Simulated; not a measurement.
# Cl6Ag2Re, PBE: a self-consistent calculation at fixed positions

Program: an electronic-structure code (development build), plane waves with its own PAW datasets. The cell is a crystal's, with a point defect. It was generated, and needn't be a real material.

## Input

Lengths are in Å, energies in eV and positions fractional. Keys for the starting density, mixing and convergence are left out.

```yaml
crystal:
  lattice:
    - [6.249436, 0.039631, -0.022885]
    - [-3.090396, 5.498308, 0.137261]
    - [-3.132694, 1.942821, 5.785145]
  atoms:
    - { symbol: Cl, position: [0.459154, 0.468029, 0.503642] }
    - { symbol: Ag, position: [0.79074, 0.236298, 0.297714] }
    - { symbol: Ag, position: [0.211555, 0.741008, 0.703456] }
    - { symbol: Cl, position: [0.39941, 0.272828, 0.262818] }
    - { symbol: Cl, position: [0.724377, 0.820794, 0.281829] }
    - { symbol: Cl, position: [0.181177, 0.607221, 0.276124] }
    - { symbol: Re, position: [0.666946, 0.747631, 0.741958] }
    - { symbol: Cl, position: [0.259954, 0.150981, 0.709112] }
    - { symbol: Cl, position: [0.81736, 0.389248, 0.736359] }
kpoints:
  mp_grid: { grid: [4, 4, 3], shift: [0.0, 0.0, 0.0] }
magnetization:
  spin_polarized: false
scf:
  occupations: { method: tetrahedron }
  lower_state_search: "off"
hamiltonian:
  pseudopotentials: { kind: paw }
  xc: pbe
basis:
  ecutwfc: 420
```

## Result

- Free energy: -32515.0293 eV per cell, -3612.7810 eV per atom (its zero depends on the PAW datasets)
- Valence electrons: 95
- k-points at the start of the run: 26
- Spin: not polarised

Electrons near each atom are the smooth valence density's integral over a sphere (radii in Å: Cl 1.28, Ag 1.40, Re 1.40). The spheres may overlap, only waves up to 11 Å⁻¹ are summed, and the values aren't ionic charges.

| Atom | Electrons |
|---|---|
| Cl 1 | 6.88 |
| Ag 2 | 18.01 |
| Ag 3 | 18.04 |
| Cl 4 | 6.27 |
| Cl 5 | 6.21 |
| Cl 6 | 6.41 |
| Re 7 | 13.15 |
| Cl 8 | 6.38 |
| Cl 9 | 6.29 |

Long-wave Fourier components of the smooth valence density, as its integral over the cell times exp(-iG·r), in electrons:

| h k l | d, Å | Re | Im |
|---|---|---|---|
| 0 0 1 | 5.727 | -20.4 | 6.69 |
| 1 0 0 | 5.233 | -4.36 | 5.65 |
| 1 -1 -1 | 5.200 | -7.24 | -6.46 |
| 0 1 0 | 5.184 | -8.64 | 5.85 |
| 0 1 1 | 4.737 | -27.0 | -0.29 |
| 1 0 -1 | 4.580 | -14.2 | 2.77 |
| 1 -1 0 | 4.519 | -12.8 | 4.17 |
| 1 -1 -2 | 3.411 | 21.9 | -1.67 |
| 1 0 1 | 3.403 | 17.6 | -0.17 |
| 0 1 -1 | 3.318 | 30.5 | 1.58 |
| 1 1 0 | 3.186 | 14.7 | 1.01 |
| 1 -2 -1 | 3.151 | 17.0 | -6.00 |
| 2 -1 -1 | 3.124 | 21.7 | 2.01 |
| 0 1 2 | 2.976 | 11.0 | -5.52 |

This state isn't known to be the ground state.
